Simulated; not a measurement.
# Cu2Ga2S4, r2SCAN: a self-consistent calculation at fixed positions

Program: an electronic-structure code (development build), plane waves with its own PAW datasets. The cell is a known structure type with other elements put in, at an estimated volume. It was generated, and needn't be a real material.

## Input

Lengths are in Å, energies in eV and positions fractional. Keys for the starting density, mixing and convergence are left out.

```yaml
crystal:
  lattice:
    - [0.0, 5.316138, 0.0]
    - [5.316138, 0.0, 0.0]
    - [2.658069, 2.658069, -5.215759]
  atoms:
    - { symbol: Cu, position: [0.0, 0.0, 0.0] }
    - { symbol: Cu, position: [0.75, 0.25, 0.5] }
    - { symbol: Ga, position: [0.5, 0.5, 0.0] }
    - { symbol: Ga, position: [0.25, 0.75, 0.5] }
    - { symbol: S, position: [0.375, 0.37562, 0.75] }
    - { symbol: S, position: [0.62438, 0.125, 0.25] }
    - { symbol: S, position: [0.875, 0.87438, 0.75] }
    - { symbol: S, position: [0.12562, 0.625, 0.25] }
kpoints:
  mp_grid: { grid: [4, 4, 4], shift: [0.0, 0.0, 0.5] }
magnetization:
  spin_polarized: false
scf:
  occupations: { method: fermi_dirac }
  lower_state_search: "off"
hamiltonian:
  pseudopotentials: { kind: paw }
  xc: r2scan
basis:
  ecutwfc: 500
```

## Result

- Free energy: -24471.9711 eV per cell, -3058.9964 eV per atom (its zero depends on the PAW datasets)
- Energy extrapolated to zero smearing: -24471.9711 eV per cell
- Valence electrons: 88
- k-points at the start of the run: 11
- Spin: not polarised

Electrons near each atom are the smooth valence density's integral over a sphere (radii in Å: Cu 1.40, Ga 1.40, S 1.32). The spheres may overlap, only waves up to 11 Å⁻¹ are summed, and the values aren't ionic charges.

| Atom | Electrons |
|---|---|
| Cu 1 | 18.90 |
| Cu 2 | 18.90 |
| Ga 3 | 12.41 |
| Ga 4 | 12.41 |
| S 5 | 5.50 |
| S 6 | 5.50 |
| S 7 | 5.50 |
| S 8 | 5.50 |

Long-wave Fourier components of the smooth valence density, as its integral over the cell times exp(-iG·r), in electrons:

| h k l | d, Å | Re | Im |
|---|---|---|---|
| 0 1 0 | 4.737 | 6.01 | -6.01 |
| 0 1 1 | 4.737 | 6.01 | 6.01 |
| 1 0 0 | 4.737 | 6.01 | 6.01 |
| 1 0 1 | 4.737 | 6.01 | -6.01 |
| 1 1 0 | 3.050 | 47.6 | 10.8 |
| 1 1 2 | 3.050 | 47.6 | -10.8 |
| 1 -1 1 | 3.050 | 47.6 | 10.8 |
| 1 -1 -1 | 3.050 | 47.6 | -10.8 |
| 0 1 2 | 2.910 | 5.60 | -5.60 |
| 0 1 -1 | 2.910 | 5.60 | 5.60 |
| 1 0 2 | 2.910 | 5.60 | 5.60 |
| 1 0 -1 | 2.910 | 5.60 | -5.60 |
| 0 2 1 | 2.658 | 36.2 | 0.00 |
| 2 0 1 | 2.658 | 36.2 | 0.00 |

This state isn't known to be the ground state.
